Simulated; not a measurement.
# P2ZrH2O6, r2SCAN: a self-consistent calculation at fixed positions

Program: an electronic-structure code (development build), plane waves with its own PAW datasets. The cell is strained, with displaced atoms. It was generated, and needn't be a real material.

## Input

Lengths are in Å, energies in eV and positions fractional. Keys for the starting density, mixing and convergence are left out.

```yaml
crystal:
  lattice:
    - [5.437955, -0.081032, 0.056463]
    - [-2.789153, 4.794311, -0.238633]
    - [0.058141, -0.25017, 5.521363]
  atoms:
    - { symbol: P, position: [0.325769, 0.674387, 0.30244] }
    - { symbol: P, position: [0.675143, 0.319649, 0.689558] }
    - { symbol: Zr, position: [0.983533, 0.987267, 0.007794] }
    - { symbol: H, position: [0.34134, 0.674913, 0.564293] }
    - { symbol: H, position: [0.66577, 0.334563, 0.441868] }
    - { symbol: O, position: [0.199371, 0.837813, 0.221211] }
    - { symbol: O, position: [0.162608, 0.343295, 0.219529] }
    - { symbol: O, position: [0.642503, 0.811954, 0.20941] }
    - { symbol: O, position: [0.782102, 0.163322, 0.77486] }
    - { symbol: O, position: [0.820901, 0.649769, 0.783826] }
    - { symbol: O, position: [0.358675, 0.17501, 0.796483] }
kpoints:
  mp_grid: { grid: [4, 4, 3], shift: [0.5, 0.5, 0.0] }
magnetization:
  spin_polarized: false
scf:
  occupations: { method: fermi_dirac }
  lower_state_search: "off"
hamiltonian:
  pseudopotentials: { kind: paw }
  xc: r2scan
basis:
  ecutwfc: 500
```

## Result

- Free energy: -9164.8312 eV per cell, -833.1665 eV per atom (its zero depends on the PAW datasets)
- Energy extrapolated to zero smearing: -9164.8312 eV per cell
- Valence electrons: 60
- k-points at the start of the run: 24
- Spin: not polarised

Electrons near each atom are the smooth valence density's integral over a sphere (radii in Å: P 1.39, Zr 1.40, H 0.66, O 0.95). The spheres may overlap, only waves up to 11 Å⁻¹ are summed, and the values aren't ionic charges.

| Atom | Electrons |
|---|---|
| P 1 | 8.28 |
| P 2 | 8.85 |
| Zr 3 | 10.40 |
| H 4 | 0.73 |
| H 5 | 0.79 |
| O 6 | 5.97 |
| O 7 | 5.92 |
| O 8 | 5.95 |
| O 9 | 6.09 |
| O 10 | 5.93 |
| O 11 | 5.88 |

Long-wave Fourier components of the smooth valence density, as the integral over the cell of the density times exp(-iG·r), in electrons:

| h k l | d, Å | Re | Im |
|---|---|---|---|
| 0 0 1 | 5.504 | 12.2 | -0.45 |
| 1 -1 0 | 4.774 | 6.31 | -0.35 |
| 0 1 0 | 4.738 | 8.99 | 0.61 |
| 1 0 0 | 4.658 | 5.84 | 1.31 |
| 0 1 -1 | 3.760 | -3.29 | 0.79 |
| 1 -1 1 | 3.721 | 22.9 | -1.24 |
| 1 0 -1 | 3.605 | 21.4 | 1.86 |
| 1 0 1 | 3.509 | -5.60 | -0.83 |
| 1 -1 -1 | 3.501 | -3.54 | 0.76 |
| 0 1 1 | 3.443 | 20.4 | 0.58 |
| 1 -2 0 | 2.765 | 0.54 | -1.74 |
| 0 0 2 | 2.752 | -18.7 | -0.41 |
| 2 -1 0 | 2.718 | 1.52 | 0.77 |
| 1 1 0 | 2.698 | 0.14 | 0.45 |

This state isn't known to be the ground state.
